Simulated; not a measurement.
# Cd8O4Cl4, r2SCAN: a self-consistent calculation at fixed positions

Program: an electronic-structure code (development build), plane waves with its own PAW datasets. The cell is a known structure type with other elements put in, then strained and with its atoms displaced. It was generated, and needn't be a real material.

## Input

Lengths are in Å, energies in eV and positions fractional. Keys for the starting density, mixing and convergence are left out.

```yaml
crystal:
  lattice:
    - [-0.011976, 5.660647, 0.193588]
    - [6.245717, -2.842447, -0.192853]
    - [2.802595, -0.304125, -9.309427]
  atoms:
    - { symbol: Cd, position: [0.484044, 0.483795, 0.03072] }
    - { symbol: Cd, position: [0.009482, 0.522544, 0.489212] }
    - { symbol: Cd, position: [0.60195, 0.993086, 0.74621] }
    - { symbol: Cd, position: [0.447559, 0.028588, 0.259224] }
    - { symbol: Cd, position: [0.114174, 0.90157, 0.890805] }
    - { symbol: Cd, position: [0.255408, 0.105689, 0.599277] }
    - { symbol: Cd, position: [0.855855, 0.084154, 0.114089] }
    - { symbol: Cd, position: [0.734344, 0.881423, 0.396958] }
    - { symbol: O, position: [0.257157, 0.147124, 0.057409] }
    - { symbol: O, position: [0.07005, 0.82012, 0.440372] }
    - { symbol: O, position: [0.748623, 0.856483, 0.937641] }
    - { symbol: O, position: [0.891837, 0.172781, 0.556577] }
    - { symbol: Cl, position: [0.477468, 0.372776, 0.351749] }
    - { symbol: Cl, position: [0.106039, 0.623027, 0.144299] }
    - { symbol: Cl, position: [0.504917, 0.642268, 0.643409] }
    - { symbol: Cl, position: [0.884526, 0.388795, 0.861482] }
kpoints:
  mp_grid: { grid: [4, 3, 2], shift: [0.0, 0.0, 0.5] }
magnetization:
  spin_polarized: false
scf:
  occupations: { method: gaussian, width: 0.1369 }
hamiltonian:
  pseudopotentials: { kind: paw }
  xc: r2scan
basis:
  ecutwfc: 500
```

## Result

- Free energy: -72758.4219 eV per cell, -4547.4014 eV per atom (its zero depends on the PAW datasets)
- Energy extrapolated to zero smearing: -72758.4219 eV per cell
- Valence electrons: 212
- k-points at the start of the run: 12
- Spin: not polarised

Electrons near each atom are the smooth valence density's integral over a sphere (radii in Å: Cd 1.40, O 0.95, Cl 1.28). The spheres may overlap, only waves up to 11 Å⁻¹ are summed, and the values aren't ionic charges.

| Atom | Electrons |
|---|---|
| Cd 1 | 18.60 |
| Cd 2 | 19.07 |
| Cd 3 | 18.82 |
| Cd 4 | 18.83 |
| Cd 5 | 18.78 |
| Cd 6 | 18.71 |
| Cd 7 | 18.71 |
| Cd 8 | 18.91 |
| O 9 | 5.61 |
| O 10 | 5.73 |
| O 11 | 5.66 |
| O 12 | 5.60 |
| Cl 13 | 6.23 |
| Cl 14 | 6.20 |
| Cl 15 | 6.23 |
| Cl 16 | 6.19 |

Long-wave Fourier components of the smooth valence density, as its integral over the cell times exp(-iG·r), in electrons:

| h k l | d, Å | Re | Im |
|---|---|---|---|
| 0 0 1 | 9.250 | -3.17 | -5.82 |
| 0 1 0 | 5.947 | 52.3 | 1.44 |
| 0 1 1 | 5.878 | -2.65 | 0.65 |
| 1 0 0 | 5.136 | -2.15 | 4.87 |
| 1 -1 0 | 5.074 | 2.67 | 1.11 |
| 1 -1 -1 | 4.851 | 14.3 | 1.28 |
| 1 0 1 | 4.631 | -1.93 | 6.32 |
| 0 0 2 | 4.625 | 24.8 | -2.40 |
| 0 1 -1 | 4.428 | 3.66 | -7.99 |
| 1 0 -1 | 4.361 | -17.1 | -5.07 |
| 0 1 2 | 4.345 | -75.2 | 5.94 |
| 1 -1 1 | 4.131 | 25.6 | 0.12 |
| 1 -1 -2 | 3.793 | 20.0 | 0.77 |
| 1 0 2 | 3.564 | 22.0 | 1.71 |

This state isn't known to be the ground state.
